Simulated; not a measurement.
# Sb2Nb4, PBEsol with spin-orbit coupling: a self-consistent calculation at fixed positions

Program: an electronic-structure code (development build), plane waves with its own PAW datasets. The cell is a known structure type with other elements put in, at an estimated volume. It was generated, and needn't be a real material.

## Input

Lengths are in Å, energies in eV and positions fractional. Keys for the starting density, mixing and convergence are left out.

```yaml
crystal:
  lattice:
    - [0.0, 3.927869, 3.927869]
    - [3.927869, 0.0, 3.927869]
    - [3.927869, 3.927869, 0.0]
  atoms:
    - { symbol: Sb, position: [0.0, 0.0, 0.0] }
    - { symbol: Sb, position: [0.25, 0.25, 0.25] }
    - { symbol: Nb, position: [0.625, 0.625, 0.625], spin: 1, spin_axis: [0.70711, 0.70711, 0.0] }
    - { symbol: Nb, position: [0.125, 0.625, 0.625], spin: 1, spin_axis: [0.70711, 0.70711, 0.0] }
    - { symbol: Nb, position: [0.625, 0.625, 0.125], spin: 1, spin_axis: [0.70711, 0.70711, 0.0] }
    - { symbol: Nb, position: [0.625, 0.125, 0.625], spin: 1, spin_axis: [0.70711, 0.70711, 0.0] }
kpoints:
  mp_grid: { grid: [4, 4, 4], shift: [0.0, 0.0, 0.0] }
magnetization:
  noncollinear: true
  spin_orbit: true
scf:
  occupations: { method: fermi_dirac }
hamiltonian:
  pseudopotentials: { kind: paw_fr }
  xc: pbesol
basis:
  ecutwfc: 420
```

## Result

- Free energy: -30805.4160 eV per cell, -5134.2360 eV per atom (its zero depends on the PAW datasets)
- Energy extrapolated to zero smearing: -30805.3010 eV per cell
- Valence electrons: 82
- k-points at the start of the run: 18
- Spin: spinor wavefunctions, with every site's spin moment under 0.01 μB

Electrons near each atom are the smooth valence density's integral over a sphere (radii in Å: Sb 1.40, Nb 1.40). The spheres may overlap, only waves up to 11 Å⁻¹ are summed, and the values aren't ionic charges.

| Atom | Electrons |
|---|---|
| Sb 1 | 13.08 |
| Sb 2 | 13.08 |
| Nb 3 | 11.54 |
| Nb 4 | 11.54 |
| Nb 5 | 11.54 |
| Nb 6 | 11.54 |

Long-wave Fourier components of the smooth valence density, as its integral over the cell times exp(-iG·r), in electrons:

| h k l | d, Å | Re | Im |
|---|---|---|---|
| 1 1 1 | 4.535 | -2.03 | -2.03 |
| 0 0 1 | 4.535 | -2.03 | 2.03 |
| 0 1 0 | 4.535 | -2.03 | 2.03 |
| 1 0 0 | 4.535 | -2.03 | 2.03 |
| 1 2 1 | 2.777 | 16.8 | 0.00 |
| 2 1 1 | 2.777 | 16.8 | 0.00 |
| 0 1 -1 | 2.777 | 16.8 | 0.00 |
| 1 0 -1 | 2.777 | 16.8 | 0.00 |
| 1 1 2 | 2.777 | 16.8 | 0.00 |
| 1 -1 0 | 2.777 | 16.8 | 0.00 |
| 0 2 1 | 2.369 | 14.0 | 14.0 |
| 1 2 2 | 2.369 | 14.0 | -14.0 |
| 2 0 1 | 2.369 | 14.0 | 14.0 |
| 2 1 2 | 2.369 | 14.0 | -14.0 |

This state isn't known to be the ground state.
